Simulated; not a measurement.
# Pb2Cl2F2, r2SCAN: a self-consistent calculation at fixed positions

Program: an electronic-structure code (development build), plane waves with its own PAW datasets. The cell is disordered. It was generated, and needn't be a real material. It carries a charge of +2 e.

## Input

Lengths are in Å, energies in eV and positions fractional. Keys for the starting density, mixing and convergence are left out.

```yaml
crystal:
  lattice:
    - [4.870682, -0.695718, 0.959062]
    - [-0.242518, 4.686646, 1.636246]
    - [-0.47928, -0.307714, 5.678147]
  atoms:
    - { symbol: Pb, position: [0.132043, 0.237886, 0.048011] }
    - { symbol: Pb, position: [0.871678, 0.334501, 0.576241] }
    - { symbol: Cl, position: [0.346583, 0.068339, 0.4915] }
    - { symbol: Cl, position: [0.470295, 0.823204, 0.913791] }
    - { symbol: F, position: [0.478468, 0.634333, 0.566882] }
    - { symbol: F, position: [0.619452, 0.565175, 0.234907] }
kpoints:
  mp_grid: { grid: [4, 4, 4], shift: [0.5, 0.0, 0.5] }
magnetization:
  spin_polarized: false
scf:
  occupations: { method: fermi_dirac }
  lower_state_search: "off"
hamiltonian:
  pseudopotentials: { kind: paw }
  xc: r2scan
total_charge: 2
basis:
  ecutwfc: 500
```

## Result

- Free energy: -27637.6295 eV per cell, -4606.2716 eV per atom (its zero depends on the PAW datasets)
- Energy extrapolated to zero smearing: -27637.5709 eV per cell
- Valence electrons: 54
- k-points at the start of the run: 32
- Spin: not polarised

Electrons near each atom are the smooth valence density's integral over a sphere (radii in Å: Pb 1.40, Cl 1.28, F 0.96). The spheres may overlap, only waves up to 11 Å⁻¹ are summed, and the values aren't ionic charges.

| Atom | Electrons |
|---|---|
| Pb 1 | 11.57 |
| Pb 2 | 11.59 |
| Cl 3 | 6.00 |
| Cl 4 | 5.89 |
| F 5 | 6.55 |
| F 6 | 6.52 |

Long-wave Fourier components of the smooth valence density, as the integral over the cell of the density times exp(-iG·r), in electrons:

| h k l | d, Å | Re | Im |
|---|---|---|---|
| 0 0 1 | 5.410 | -5.53 | 0.55 |
| 1 0 0 | 4.918 | -5.10 | -2.04 |
| 0 1 0 | 4.712 | -7.48 | -9.25 |
| 0 1 1 | 4.233 | 4.97 | 2.32 |
| 1 0 1 | 3.959 | 3.81 | -7.17 |
| 1 -1 0 | 3.702 | 4.02 | 9.61 |
| 1 0 -1 | 3.386 | 4.19 | -8.35 |
| 1 -1 -1 | 3.236 | 14.0 | 15.2 |
| 1 1 1 | 3.181 | -8.48 | 4.71 |
| 1 1 0 | 3.166 | -0.90 | -27.3 |
| 0 1 -1 | 3.122 | 5.42 | -2.89 |
| 1 -1 1 | 2.901 | 3.39 | -5.68 |
| 0 1 2 | 2.723 | -3.45 | -0.82 |
| 0 0 2 | 2.705 | 11.9 | -11.1 |

This state isn't known to be the ground state.
